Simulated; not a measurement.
# Rh2Li2Fe8, LDA: a self-consistent calculation at fixed positions

Program: an electronic-structure code (development build), plane waves with its own PAW datasets. The cell is a known structure type with other elements put in, at an estimated volume. It was generated, and needn't be a real material.

## Input

Lengths are in Å, energies in eV and positions fractional. Keys for the starting density, mixing and convergence are left out.

```yaml
crystal:
  lattice:
    - [0.0, 5.31983538, 0.0]
    - [5.31983538, 0.0, 0.0]
    - [2.65991769, 2.65991769, -4.57884662]
  atoms:
    - { symbol: Rh, position: [0.25, 0.25, 0.5], spin: -1.0 }
    - { symbol: Rh, position: [0.75, 0.75, 0.5], spin: -1.0 }
    - { symbol: Li, position: [0.0, 0.0, 0.0] }
    - { symbol: Li, position: [0.5, 0.5, 0.0] }
    - { symbol: Fe, position: [0.7095, 0.5245, 0.266], spin: 4.0 }
    - { symbol: Fe, position: [0.5245, 0.0245, 0.266], spin: 4.0 }
    - { symbol: Fe, position: [0.0245, 0.2095, 0.266], spin: 4.0 }
    - { symbol: Fe, position: [0.2095, 0.7095, 0.266], spin: 4.0 }
    - { symbol: Fe, position: [0.7905, 0.2905, 0.734], spin: 4.0 }
    - { symbol: Fe, position: [0.9755, 0.7905, 0.734], spin: 4.0 }
    - { symbol: Fe, position: [0.4755, 0.9755, 0.734], spin: 4.0 }
    - { symbol: Fe, position: [0.2905, 0.4755, 0.734], spin: 4.0 }
kpoints:
  mp_grid: { grid: [4, 4, 4], shift: [0.0, 0.0, 0.0] }
magnetization:
  spin_polarized: true
scf:
  occupations: { method: fermi_dirac }
hamiltonian:
  pseudopotentials: { kind: paw }
  xc: lda
basis:
  ecutwfc: 420
```

## Result

- Free energy: -48312.6795 eV per cell, -4026.0566 eV per atom (its zero depends on the PAW datasets)
- Energy extrapolated to zero smearing: -48312.4485 eV per cell
- Valence electrons: 168
- k-points at the start of the run: 36 (the crystal's symmetry wasn't imposed)
- Spin: collinear
- Total spin moment of the cell: about 0.0 μB

Electrons near each atom are the smooth valence density's integral over a sphere (radii in Å: Rh 1.40, Li 1.40, Fe 1.40). The spheres may overlap, only waves up to 11 Å⁻¹ are summed, and the values aren't ionic charges. The spin moments are the program's own, from other spheres that don't overlap.

| Atom | Electrons | Spin moment, μB |
|---|---|---|
| Rh 1 | 17.41 | 0.00 |
| Rh 2 | 17.41 | 0.00 |
| Li 3 | 4.36 | 0.00 |
| Li 4 | 4.36 | 0.00 |
| Fe 5 | 16.24 | -1.44 |
| Fe 6 | 16.24 | 1.44 |
| Fe 7 | 16.24 | -1.44 |
| Fe 8 | 16.24 | 1.44 |
| Fe 9 | 16.24 | -1.44 |
| Fe 10 | 16.24 | 1.44 |
| Fe 11 | 16.24 | -1.44 |
| Fe 12 | 16.24 | 1.44 |

Long-wave Fourier components of the smooth valence density, as its integral over the cell times exp(-iG·r), in electrons:

| h k l | d, Å | Re | Im |
|---|---|---|---|
| 0 0 1 | 4.579 | -33.6 | 0.00 |
| 1 1 1 | 3.762 | -1.43 | 0.00 |
| 1 -1 0 | 3.762 | -1.43 | 0.00 |
| 1 1 0 | 2.907 | -14.2 | 0.00 |
| 1 1 2 | 2.907 | -14.2 | 0.00 |
| 1 -1 1 | 2.907 | -14.2 | 0.00 |
| 1 -1 -1 | 2.907 | -14.2 | 0.00 |
| 0 2 1 | 2.660 | -11.0 | 0.00 |
| 2 0 1 | 2.660 | -11.0 | 0.00 |
| 1 2 1 | 2.303 | 39.1 | 0.00 |
| 1 2 2 | 2.303 | 39.1 | 0.00 |
| 1 -2 0 | 2.303 | -39.1 | 0.00 |
| 1 -2 -1 | 2.303 | -39.1 | 0.00 |
| 2 1 1 | 2.303 | -39.1 | 0.00 |

This state isn't known to be the ground state.
